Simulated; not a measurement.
# Ag6Sb4K2, r2SCAN: a self-consistent calculation at fixed positions

Program: an electronic-structure code (development build), plane waves with its own PAW datasets. The cell is a known structure type with other elements put in, at an estimated volume. It was generated, and needn't be a real material.

## Input

Lengths are in Å, energies in eV and positions fractional. Keys for the starting density, mixing and convergence are left out.

```yaml
crystal:
  lattice:
    - [0.0, 4.484568, 0.0]
    - [8.521359, -2.242284, 0.0]
    - [3.484054, 0.0, -8.192005]
  atoms:
    - { symbol: Ag, position: [0.6925, 0.385, 0.542] }
    - { symbol: Ag, position: [0.3075, 0.615, 0.458] }
    - { symbol: Sb, position: [0.5204, 0.0408, 0.7735] }
    - { symbol: Sb, position: [0.4796, 0.9592, 0.2265] }
    - { symbol: Sb, position: [0.2018, 0.4036, 0.2991] }
    - { symbol: Sb, position: [0.7982, 0.5964, 0.7009] }
    - { symbol: Ag, position: [0.0622, 0.1244, 0.5922] }
    - { symbol: Ag, position: [0.9378, 0.8756, 0.4078] }
    - { symbol: K, position: [0.1347, 0.2694, 0.9535] }
    - { symbol: K, position: [0.8653, 0.7306, 0.0465] }
    - { symbol: Ag, position: [0.5878, 0.1756, 0.3745] }
    - { symbol: Ag, position: [0.4122, 0.8244, 0.6255] }
kpoints:
  mp_grid: { grid: [4, 3, 3], shift: [0.0, 0.5, 0.5] }
magnetization:
  spin_polarized: false
scf:
  occupations: { method: fermi_dirac }
  lower_state_search: "off"
hamiltonian:
  pseudopotentials: { kind: paw }
  xc: r2scan
basis:
  ecutwfc: 500
```

## Result

- Free energy: -74706.7249 eV per cell, -6225.5604 eV per atom (its zero depends on the PAW datasets)
- Energy extrapolated to zero smearing: -74706.6418 eV per cell
- Valence electrons: 192
- k-points at the start of the run: 19
- Spin: not polarised

Electrons near each atom are the smooth valence density's integral over a sphere (radii in Å: Ag 1.40, Sb 1.40, K 1.40). The spheres may overlap, only waves up to 11 Å⁻¹ are summed, and the values aren't ionic charges.

| Atom | Electrons |
|---|---|
| Ag 1 | 18.13 |
| Ag 2 | 18.13 |
| Sb 3 | 13.17 |
| Sb 4 | 13.17 |
| Sb 5 | 13.13 |
| Sb 6 | 13.13 |
| Ag 7 | 18.17 |
| Ag 8 | 18.17 |
| K 9 | 7.83 |
| K 10 | 7.83 |
| Ag 11 | 18.15 |
| Ag 12 | 18.15 |

Long-wave Fourier components of the smooth valence density, as its integral over the cell times exp(-iG·r), in electrons:

| h k l | d, Å | Re | Im |
|---|---|---|---|
| 0 0 1 | 8.192 | -78.4 | 0.00 |
| 0 1 0 | 7.842 | 16.6 | 0.00 |
| 0 1 1 | 7.259 | -3.83 | 0.00 |
| 0 1 -1 | 4.803 | 7.25 | 0.00 |
| 0 1 2 | 4.407 | -4.89 | 0.00 |
| 1 0 0 | 4.312 | -15.8 | 0.00 |
| 1 -1 0 | 4.312 | -15.8 | 0.00 |
| 0 2 1 | 4.242 | 18.8 | 0.00 |
| 0 0 2 | 4.096 | 9.17 | 0.00 |
| 1 0 1 | 3.997 | -2.11 | 0.00 |
| 1 -1 -1 | 3.997 | -2.11 | 0.00 |
| 0 2 0 | 3.921 | 0.78 | 0.00 |
| 1 0 -1 | 3.657 | 16.5 | 0.00 |
| 1 -1 1 | 3.657 | 16.5 | 0.00 |

This state isn't known to be the ground state.
